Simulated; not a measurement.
# C2SClO4Pb2, revPBE: a self-consistent calculation at fixed positions

Program: an electronic-structure code (development build), plane waves with its own PAW datasets. The cell is a crystal's, with a point defect. It was generated, and needn't be a real material.

## Input

Lengths are in Å, energies in eV and positions fractional. Keys for the starting density, mixing and convergence are left out.

```yaml
crystal:
  lattice:
    - [2.948404, 2.894152, -0.102794]
    - [2.929949, -2.875478, 0.021012]
    - [0.979183, 0.20053, -9.433675]
  atoms:
    - { symbol: C, position: [0.649067, 0.334789, 0.520959] }
    - { symbol: C, position: [0.389291, 0.659386, 0.4913] }
    - { symbol: S, position: [0.284492, 0.259304, 0.878811] }
    - { symbol: Cl, position: [0.752482, 0.728822, 0.127062] }
    - { symbol: O, position: [0.757059, 0.359371, 0.618623] }
    - { symbol: O, position: [0.656899, 0.201518, 0.393981] }
    - { symbol: O, position: [0.244525, 0.65445, 0.367832] }
    - { symbol: O, position: [0.347635, 0.795659, 0.606237] }
    - { symbol: Pb, position: [0.771699, 0.813847, 0.787541] }
    - { symbol: Pb, position: [0.260656, 0.219435, 0.220111] }
kpoints:
  mp_grid: { grid: [5, 5, 2], shift: [0.5, 0.0, 0.0] }
magnetization:
  spin_polarized: false
scf:
  occupations: { method: fermi_dirac, width: 0.0183 }
  lower_state_search: "off"
hamiltonian:
  pseudopotentials: { kind: paw }
  xc: revpbe
total_charge: 1
basis:
  ecutwfc: 420
```

## Result

- Free energy: -28602.5154 eV per cell, -2860.2515 eV per atom (its zero depends on the PAW datasets)
- Energy extrapolated to zero smearing: -28602.5135 eV per cell
- Valence electrons: 72
- k-points at the start of the run: 26
- Spin: not polarised

Electrons near each atom are the smooth valence density's integral over a sphere (radii in Å: C 1.06, S 1.32, Cl 1.28, O 0.95, Pb 1.40). The spheres may overlap, only waves up to 11 Å⁻¹ are summed, and the values aren't ionic charges.

| Atom | Electrons |
|---|---|
| C 1 | 5.92 |
| C 2 | 5.00 |
| S 3 | 5.00 |
| Cl 4 | 6.14 |
| O 5 | 6.23 |
| O 6 | 5.78 |
| O 7 | 5.76 |
| O 8 | 5.91 |
| Pb 9 | 11.70 |
| Pb 10 | 11.74 |

Long-wave Fourier components of the smooth valence density, as its integral over the cell times exp(-iG·r), in electrons:

| h k l | d, Å | Re | Im |
|---|---|---|---|
| 0 0 1 | 9.413 | -10.7 | -1.14 |
| 0 0 2 | 4.706 | -10.5 | -0.50 |
| 1 0 0 | 4.106 | -9.17 | 1.54 |
| 0 1 0 | 4.099 | -1.34 | 0.67 |
| 1 0 1 | 3.929 | -7.02 | 1.38 |
| 0 1 1 | 3.832 | -5.74 | 2.77 |
| 0 1 -1 | 3.689 | 15.9 | -0.82 |
| 1 0 -1 | 3.617 | 20.9 | -0.73 |
| 1 0 2 | 3.282 | -2.20 | 1.53 |
| 0 1 2 | 3.174 | -4.79 | 1.62 |
| 0 0 3 | 3.138 | -7.68 | 1.39 |
| 0 1 -2 | 3.014 | -6.25 | -1.80 |
| 1 0 -2 | 2.935 | -6.41 | 0.97 |
| 1 1 0 | 2.919 | -2.88 | 2.22 |

This state isn't known to be the ground state.
